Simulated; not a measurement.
# ZnAs2O6, Hartree-Fock: a self-consistent calculation at fixed positions

Program: an electronic-structure code (development build), plane waves with its own PAW datasets. The cell is a known structure type with other elements put in, at an estimated volume. It was generated, and needn't be a real material.

## Input

Lengths are in Å, energies in eV and positions fractional. Keys for the starting density, mixing and convergence are left out.

```yaml
crystal:
  lattice:
    - [4.678279, 0.0, 0.0]
    - [-2.339139, 4.05151, 0.0]
    - [0.0, 0.0, 4.716175]
  atoms:
    - { symbol: Zn, position: [0.0, 0.0, 0.0] }
    - { symbol: As, position: [0.3333, 0.6667, 0.5] }
    - { symbol: As, position: [0.6667, 0.3333, 0.5] }
    - { symbol: O, position: [0.6243, 0.0, 0.2913] }
    - { symbol: O, position: [0.0, 0.6243, 0.2913] }
    - { symbol: O, position: [0.3757, 0.3757, 0.2913] }
    - { symbol: O, position: [0.0, 0.3757, 0.7087] }
    - { symbol: O, position: [0.3757, 0.0, 0.7087] }
    - { symbol: O, position: [0.6243, 0.6243, 0.7087] }
kpoints:
  mp_grid: { grid: [3, 3, 2], shift: [0, 0, 0] }
magnetization:
  spin_polarized: false
scf:
  occupations: { method: fermi_dirac }
hamiltonian:
  pseudopotentials: { kind: paw }
  xc: hf
basis:
  ecutwfc: 420
```

## Result

The hybrid ran on the mesh above. Its free energy and density were then corrected to a 5×5×4 mesh, by adding the change that a PBE run showed between the two meshes.

- Free energy: -16268.6209 eV per cell, -1807.6245 eV per atom (its zero depends on the PAW datasets)
- Valence electrons: 78
- k-points at the start of the run: 8
- Spin: not polarised

Electrons near each atom are the smooth valence density's integral over a sphere (radii in Å: Zn 1.40, As 1.40, O 0.95). The spheres may overlap, only waves up to 11 Å⁻¹ are summed, and the values aren't ionic charges.

| Atom | Electrons |
|---|---|
| Zn 1 | 10.81 |
| As 2 | 17.23 |
| As 3 | 17.23 |
| O 4 | 6.04 |
| O 5 | 6.04 |
| O 6 | 6.04 |
| O 7 | 6.04 |
| O 8 | 6.04 |
| O 9 | 6.04 |

Long-wave Fourier components of the smooth valence density, as its integral over the cell times exp(-iG·r), in electrons:

| h k l | d, Å | Re | Im |
|---|---|---|---|
| 0 0 1 | 4.716 | -22.5 | 0.00 |
| 0 1 0 | 4.051 | -6.23 | 0.00 |
| 1 0 0 | 4.051 | -6.23 | 0.00 |
| 1 -1 0 | 4.051 | -6.24 | 0.00 |
| 0 1 1 | 3.073 | 19.2 | 0.00 |
| 0 1 -1 | 3.073 | 19.2 | 0.00 |
| 1 0 1 | 3.073 | 19.2 | 0.00 |
| 1 0 -1 | 3.073 | 19.2 | 0.00 |
| 1 -1 1 | 3.073 | 19.2 | 0.00 |
| 1 -1 -1 | 3.073 | 19.2 | 0.00 |
| 0 0 2 | 2.358 | 4.38 | 0.00 |
| 1 1 0 | 2.339 | 13.1 | 0.00 |
| 1 -2 0 | 2.339 | 13.1 | 0.00 |
| 2 -1 0 | 2.339 | 13.1 | 0.00 |

This state isn't known to be the ground state.
